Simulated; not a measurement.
# Tb2O8Br2Bi4H, r2SCAN: a self-consistent calculation at fixed positions

Program: an electronic-structure code (development build), plane waves with its own PAW datasets. The cell is a crystal's, with a point defect. It was generated, and needn't be a real material.

## Input

Lengths are in Å, energies in eV and positions fractional. Keys for the starting density, mixing and convergence are left out.

```yaml
crystal:
  lattice:
    - [7.761482, -0.018021, -0.062299]
    - [-0.00901, 3.975158, 0.041485]
    - [3.807227, 0.088894, 9.141811]
  atoms:
    - { symbol: Tb, position: [0.000754, 0.995506, 0.003662], spin: 6.0 }
    - { symbol: Tb, position: [0.48215, 0.035662, 0.017925], spin: 6.0 }
    - { symbol: O, position: [0.318654, 0.022975, 0.843634], spin: 0.0 }
    - { symbol: O, position: [0.797528, 0.01613, 0.849463], spin: 0.0 }
    - { symbol: O, position: [0.0644, 0.505873, 0.85536], spin: 0.0 }
    - { symbol: O, position: [0.577861, 0.492498, 0.864736], spin: 0.0 }
    - { symbol: O, position: [0.174605, 0.010517, 0.174799], spin: 0.0 }
    - { symbol: O, position: [0.637377, 0.988363, 0.164818], spin: 0.0 }
    - { symbol: O, position: [0.415811, 0.496159, 0.150913], spin: 0.0 }
    - { symbol: O, position: [0.911503, 0.515962, 0.157958], spin: 0.0 }
    - { symbol: Br, position: [0.260916, 0.986729, 0.50247], spin: 0.0 }
    - { symbol: Br, position: [0.766296, 0.999434, 0.500448], spin: 0.0 }
    - { symbol: Bi, position: [0.40359, 0.487923, 0.726356], spin: 0.0 }
    - { symbol: Bi, position: [0.889745, 0.484774, 0.728312], spin: 0.0 }
    - { symbol: Bi, position: [0.13468, 0.509719, 0.256887], spin: 0.0 }
    - { symbol: Bi, position: [0.615252, 0.523672, 0.274722], spin: 0.0 }
    - { symbol: H, position: [0.513513, 0.768888, 0.488781], spin: 0.0 }
kpoints:
  mp_grid: { grid: [3, 5, 2], shift: [0.0, 0.5, 0.5] }
magnetization:
  spin_polarized: true
scf:
  occupations: { method: fermi_dirac }
hamiltonian:
  pseudopotentials: { kind: paw }
  xc: r2scan
basis:
  ecutwfc: 500
```

## Result

- Free energy: -79717.7426 eV per cell, -4689.2790 eV per atom (its zero depends on the PAW datasets)
- Energy extrapolated to zero smearing: -79717.7134 eV per cell
- Valence electrons: 161
- k-points at the start of the run: 15
- Spin: collinear
- Total spin moment of the cell: about 11.3 μB

Electrons near each atom are the smooth valence density's integral over a sphere (radii in Å: Tb 1.40, O 0.95, Br 1.40, Bi 1.40, H 0.66). The spheres may overlap, only waves up to 11 Å⁻¹ are summed, and the values aren't ionic charges. The spin moments are the program's own, from other spheres that don't overlap.

| Atom | Electrons | Spin moment, μB |
|---|---|---|
| Tb 1 | 16.61 | 5.91 |
| Tb 2 | 16.82 | 5.99 |
| O 3 | 5.71 | -0.02 |
| O 4 | 5.69 | 0.00 |
| O 5 | 5.70 | -0.01 |
| O 6 | 5.70 | -0.01 |
| O 7 | 5.81 | 0.00 |
| O 8 | 5.75 | -0.03 |
| O 9 | 5.82 | -0.01 |
| O 10 | 5.73 | -0.01 |
| Br 11 | 6.10 | -0.07 |
| Br 12 | 6.10 | -0.07 |
| Bi 13 | 12.65 | -0.01 |
| Bi 14 | 12.71 | 0.00 |
| Bi 15 | 12.96 | 0.00 |
| Bi 16 | 12.79 | -0.02 |
| H 17 | 0.57 | -0.32 |

Long-wave Fourier components of the smooth valence density, as its integral over the cell times exp(-iG·r), in electrons:

| h k l | d, Å | Re | Im |
|---|---|---|---|
| 0 0 1 | 9.171 | 41.3 | -3.68 |
| 1 0 0 | 7.189 | -4.12 | -1.97 |
| 1 0 1 | 7.107 | -2.40 | 0.14 |
| 1 0 -1 | 4.840 | 3.52 | -4.26 |
| 1 0 2 | 4.766 | -2.59 | 1.73 |
| 0 0 2 | 4.585 | -17.9 | -4.18 |
| 0 1 0 | 3.974 | -3.70 | -2.03 |
| 2 0 1 | 3.880 | -3.48 | 1.56 |
| 0 1 1 | 3.675 | 25.8 | -5.82 |
| 0 1 -1 | 3.619 | 16.6 | -2.45 |
| 2 0 0 | 3.594 | 24.0 | 2.00 |
| 2 0 2 | 3.553 | 27.1 | -1.04 |
| 1 -1 0 | 3.496 | 1.22 | -4.49 |
| 1 1 1 | 3.475 | -1.91 | 5.81 |

This state isn't known to be the ground state. An open f shell has many self-consistent states, and a run often ends in a higher one.
